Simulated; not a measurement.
# CoTiSn, HSE06: a self-consistent calculation at fixed positions

Program: an electronic-structure code (development build), plane waves with its own PAW datasets. The cell is a known structure type with other elements put in, at an estimated volume. It was generated, and needn't be a real material.

## Input

Lengths are in Å, energies in eV and positions fractional. Keys for the starting density, mixing and convergence are left out.

```yaml
crystal:
  lattice:
    - [0.0, 2.90959331, 2.90959331]
    - [2.90959331, 0.0, 2.90959331]
    - [2.90959331, 2.90959331, 0.0]
  atoms:
    - { symbol: Co, position: [0.5, 0.5, 0.5], spin: 3.0 }
    - { symbol: Ti, position: [0.0, 0.0, 0.0], spin: 1.0 }
    - { symbol: Sn, position: [0.25, 0.25, 0.25] }
kpoints:
  mp_grid: { grid: [5, 5, 5], shift: [0, 0, 0] }
magnetization:
  spin_polarized: true
scf:
  occupations: { method: fermi_dirac, width: 0.0132 }
hamiltonian:
  pseudopotentials: { kind: paw }
  xc: hse06
basis:
  ecutwfc: 420
```

## Result

- Free energy: -13650.1986 eV per cell, -4550.0662 eV per atom (its zero depends on the PAW datasets)
- Energy extrapolated to zero smearing: -13650.1985 eV per cell
- Valence electrons: 43
- k-points at the start of the run: 10
- Spin: collinear
- Total spin moment of the cell: about 1.1 μB

Electrons near each atom are the smooth valence density's integral over a sphere (radii in Å: Co 1.39, Ti 1.40, Sn 1.40). The spheres may overlap, only waves up to 11 Å⁻¹ are summed, and the values aren't ionic charges. The spin moments are the program's own, from other spheres that don't overlap.

| Atom | Electrons | Spin moment, μB |
|---|---|---|
| Co 1 | 16.71 | 1.87 |
| Ti 2 | 11.07 | -0.55 |
| Sn 3 | 13.03 | 0.00 |

Long-wave Fourier components of the smooth valence density, as its integral over the cell times exp(-iG·r), in electrons:

| h k l | d, Å | Re | Im |
|---|---|---|---|
| 0 1 0 | 3.360 | -5.40 | -8.95 |
| 1 0 0 | 3.360 | -5.38 | -8.99 |
| 0 0 1 | 3.360 | -5.40 | -8.95 |
| 1 1 1 | 3.360 | -5.40 | 8.95 |
| 0 1 1 | 2.910 | 11.4 | -0.01 |
| 1 0 1 | 2.910 | 11.4 | 0.01 |
| 1 1 0 | 2.910 | 11.4 | 0.01 |
| 0 1 -1 | 2.057 | 20.2 | 0.00 |
| 1 0 -1 | 2.057 | 20.1 | 0.00 |
| 1 1 2 | 2.057 | 20.2 | 0.00 |
| 1 2 1 | 2.057 | 20.2 | 0.00 |
| 1 -1 0 | 2.057 | 20.1 | 0.00 |
| 2 1 1 | 2.057 | 20.1 | 0.00 |
| 0 1 2 | 1.755 | -4.45 | 4.20 |

This state isn't known to be the ground state.
